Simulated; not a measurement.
# SiSe2Ce2, a composed functional: a self-consistent calculation at fixed positions

Program: an electronic-structure code (development build), plane waves with its own PAW datasets. The cell is a known structure type with other elements put in, at an estimated volume. It was generated, and needn't be a real material.

## Input

Lengths are in Å, energies in eV and positions fractional. Keys for the starting density, mixing and convergence are left out.

```yaml
crystal:
  lattice:
    - [0.0, 4.235477, 0.0]
    - [4.235477, 0.0, 0.0]
    - [2.117739, 2.117739, -7.229977]
  atoms:
    - { symbol: Si, position: [0.0, 0.0, 0.0] }
    - { symbol: Se, position: [0.25, 0.75, 0.5] }
    - { symbol: Se, position: [0.75, 0.25, 0.5] }
    - { symbol: Ce, position: [0.344, 0.344, 0.312] }
    - { symbol: Ce, position: [0.656, 0.656, 0.688] }
kpoints:
  mp_grid: { grid: [5, 5, 3], shift: [0.5, 0.5, 0.0] }
magnetization:
  spin_polarized: false
scf:
  occupations: { method: cold, width: 0.2302 }
  lower_state_search: "off"
hamiltonian:
  pseudopotentials: { kind: paw }
  xc: { exchange: { rpw86: 0.57, pbe: 0.43 }, correlation: pbe }
basis:
  ecutwfc: 420
```

## Result

- Free energy: -24834.9623 eV per cell, -4966.9925 eV per atom (its zero depends on the PAW datasets)
- Energy extrapolated to zero smearing: -24834.9077 eV per cell
- Valence electrons: 60
- k-points at the start of the run: 24
- Spin: not polarised

Electrons near each atom are the smooth valence density's integral over a sphere (radii in Å: Si 1.40, Se 1.40, Ce 1.40). The spheres may overlap, only waves up to 11 Å⁻¹ are summed, and the values aren't ionic charges.

| Atom | Electrons |
|---|---|
| Si 1 | 2.80 |
| Se 2 | 15.81 |
| Se 3 | 15.81 |
| Ce 4 | 9.79 |
| Ce 5 | 9.79 |

Long-wave Fourier components of the smooth valence density, as its integral over the cell times exp(-iG·r), in electrons:

| h k l | d, Å | Re | Im |
|---|---|---|---|
| 0 0 1 | 7.230 | -33.9 | 0.00 |
| 0 1 0 | 4.065 | -5.55 | 0.00 |
| 0 1 1 | 4.065 | -5.55 | 0.00 |
| 1 0 0 | 4.065 | -5.55 | 0.00 |
| 1 0 1 | 4.065 | -5.55 | 0.00 |
| 0 0 2 | 3.615 | 17.5 | 0.00 |
| 0 1 2 | 3.182 | 11.2 | 0.00 |
| 0 1 -1 | 3.182 | 11.2 | 0.00 |
| 1 0 2 | 3.182 | 11.2 | 0.00 |
| 1 0 -1 | 3.182 | 11.2 | 0.00 |
| 1 1 1 | 2.995 | -11.8 | 0.00 |
| 1 -1 0 | 2.995 | -11.8 | 0.00 |
| 1 1 0 | 2.767 | 18.4 | 0.00 |
| 1 1 2 | 2.767 | 18.4 | 0.00 |

This state isn't known to be the ground state.
